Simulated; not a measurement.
# As4KBrO6, a composed functional: a self-consistent calculation at fixed positions

Program: an electronic-structure code (development build), plane waves with its own PAW datasets. The cell is a known structure type with other elements put in, at an estimated volume, with no exact symmetry. It was generated, and needn't be a real material.

## Input

Lengths are in Å, energies in eV and positions fractional. Keys for the starting density, mixing and convergence are left out.

```yaml
crystal:
  lattice:
    - [5.34015576, 0.01362723, 0.05551322]
    - [-2.65827629, 4.542879, 0.02231717]
    - [0.09399619, 0.09790286, 9.02547165]
  atoms:
    - { symbol: As, position: [0.314395, 0.683623, 0.279492] }
    - { symbol: As, position: [0.656578, 0.331978, 0.293063] }
    - { symbol: As, position: [0.31045, 0.639133, 0.70017] }
    - { symbol: As, position: [0.648552, 0.378948, 0.715219] }
    - { symbol: K, position: [0.967531, 0.961261, 0.976949] }
    - { symbol: Br, position: [0.997865, 0.016814, 0.508309] }
    - { symbol: O, position: [0.513199, 0.482071, 0.184294] }
    - { symbol: O, position: [0.975167, 0.502383, 0.191271] }
    - { symbol: O, position: [0.468776, 0.986405, 0.190252] }
    - { symbol: O, position: [0.511347, 0.506962, 0.804828] }
    - { symbol: O, position: [0.509952, 0.039462, 0.808119] }
    - { symbol: O, position: [0.997066, 0.476628, 0.803503] }
kpoints:
  mp_grid: { grid: [4, 4, 2], shift: [0.5, 0.0, 0.5] }
magnetization:
  spin_polarized: false
scf:
  occupations: { method: fermi_dirac, width: 0.0732 }
  lower_state_search: "off"
hamiltonian:
  pseudopotentials: { kind: paw }
  xc: { exchange: pbe, correlation: pbe }
basis:
  ecutwfc: 420
```

## Result

- Free energy: -27146.2569 eV per cell, -2262.1881 eV per atom (its zero depends on the PAW datasets)
- Energy extrapolated to zero smearing: -27146.2569 eV per cell
- Valence electrons: 112
- k-points at the start of the run: 16
- Spin: not polarised

Electrons near each atom are the smooth valence density's integral over a sphere (radii in Å: As 1.40, K 1.40, Br 1.40, O 0.95). The spheres may overlap, only waves up to 11 Å⁻¹ are summed, and the values aren't ionic charges.

| Atom | Electrons |
|---|---|
| As 1 | 15.56 |
| As 2 | 15.62 |
| As 3 | 14.87 |
| As 4 | 16.61 |
| K 5 | 7.79 |
| Br 6 | 6.04 |
| O 7 | 5.81 |
| O 8 | 5.88 |
| O 9 | 5.98 |
| O 10 | 6.23 |
| O 11 | 5.72 |
| O 12 | 5.84 |

Long-wave Fourier components of the smooth valence density, as its integral over the cell times exp(-iG·r), in electrons:

| h k l | d, Å | Re | Im |
|---|---|---|---|
| 0 0 1 | 9.022 | 0.41 | 1.50 |
| 1 0 0 | 4.614 | -22.5 | -0.01 |
| 1 -1 0 | 4.595 | -20.1 | -6.05 |
| 0 1 0 | 4.549 | -26.8 | 0.54 |
| 0 0 2 | 4.511 | -54.2 | -1.07 |
| 1 0 1 | 4.157 | 2.37 | 3.08 |
| 1 -1 1 | 4.106 | 1.42 | 6.05 |
| 0 1 1 | 4.098 | 6.18 | -3.11 |
| 1 -1 -1 | 4.083 | 5.24 | -8.65 |
| 1 0 -1 | 4.061 | 4.05 | 1.37 |
| 0 1 -1 | 4.027 | 3.15 | 5.18 |
| 1 0 2 | 3.273 | 28.8 | 4.02 |
| 0 1 2 | 3.239 | 38.9 | 5.81 |
| 1 -1 2 | 3.230 | 32.7 | 4.17 |

This state isn't known to be the ground state.
